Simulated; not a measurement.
# P4Hf2, r2SCAN: a self-consistent calculation at fixed positions

Program: an electronic-structure code (development build), plane waves with its own PAW datasets. The cell is a known structure type with other elements put in, then strained and with its atoms displaced. It was generated, and needn't be a real material.

## Input

Lengths are in Å, energies in eV and positions fractional. Keys for the starting density, mixing and convergence are left out.

```yaml
crystal:
  lattice:
    - [0.004978, 3.767429, 3.731713]
    - [3.896561, -0.039, 3.77569]
    - [3.831427, 3.746272, 0.026135]
  atoms:
    - { symbol: P, position: [0.605234, 0.622177, 0.609886] }
    - { symbol: P, position: [0.127462, 0.641408, 0.606224] }
    - { symbol: P, position: [0.635414, 0.59946, 0.131669] }
    - { symbol: P, position: [0.609961, 0.138327, 0.623384] }
    - { symbol: Hf, position: [0.012528, 0.994819, 0.005425] }
    - { symbol: Hf, position: [0.226586, 0.28838, 0.237778] }
kpoints:
  mp_grid: { grid: [4, 4, 4], shift: [0.0, 0.5, 0.0] }
magnetization:
  spin_polarized: false
scf:
  occupations: { method: fermi_dirac, width: 0.0198 }
  lower_state_search: "off"
hamiltonian:
  pseudopotentials: { kind: paw }
  xc: r2scan
basis:
  ecutwfc: 500
```

## Result

- Free energy: -34500.9919 eV per cell, -5750.1653 eV per atom (its zero depends on the PAW datasets)
- Energy extrapolated to zero smearing: -34500.9884 eV per cell
- Valence electrons: 72
- k-points at the start of the run: 32
- Spin: not polarised

Electrons near each atom are the smooth valence density's integral over a sphere (radii in Å: P 1.39, Hf 1.40). The spheres may overlap, only waves up to 11 Å⁻¹ are summed, and the values aren't ionic charges.

| Atom | Electrons |
|---|---|
| P 1 | 4.44 |
| P 2 | 4.43 |
| P 3 | 4.46 |
| P 4 | 4.43 |
| Hf 5 | 23.75 |
| Hf 6 | 23.78 |

Long-wave Fourier components of the smooth valence density, as the integral over the cell of the density times exp(-iG·r), in electrons:

| h k l | d, Å | Re | Im |
|---|---|---|---|
| 0 1 0 | 4.435 | 11.4 | -15.8 |
| 1 1 1 | 4.375 | 16.6 | 15.3 |
| 1 0 0 | 4.367 | 19.4 | -18.5 |
| 0 0 1 | 4.336 | 17.7 | -17.9 |
| 0 1 1 | 3.861 | 0.45 | 3.26 |
| 1 0 1 | 3.776 | 1.19 | -6.62 |
| 1 1 0 | 3.740 | 0.92 | 0.97 |
| 1 -1 0 | 2.721 | 30.9 | 3.80 |
| 1 2 1 | 2.711 | 31.5 | -5.03 |
| 1 1 2 | 2.679 | 31.8 | -1.14 |
| 0 1 -1 | 2.663 | 30.8 | -4.45 |
| 1 0 -1 | 2.662 | 31.7 | 0.77 |
| 2 1 1 | 2.651 | 31.4 | -0.78 |
| 0 2 1 | 2.340 | 21.2 | 14.4 |

This state isn't known to be the ground state.
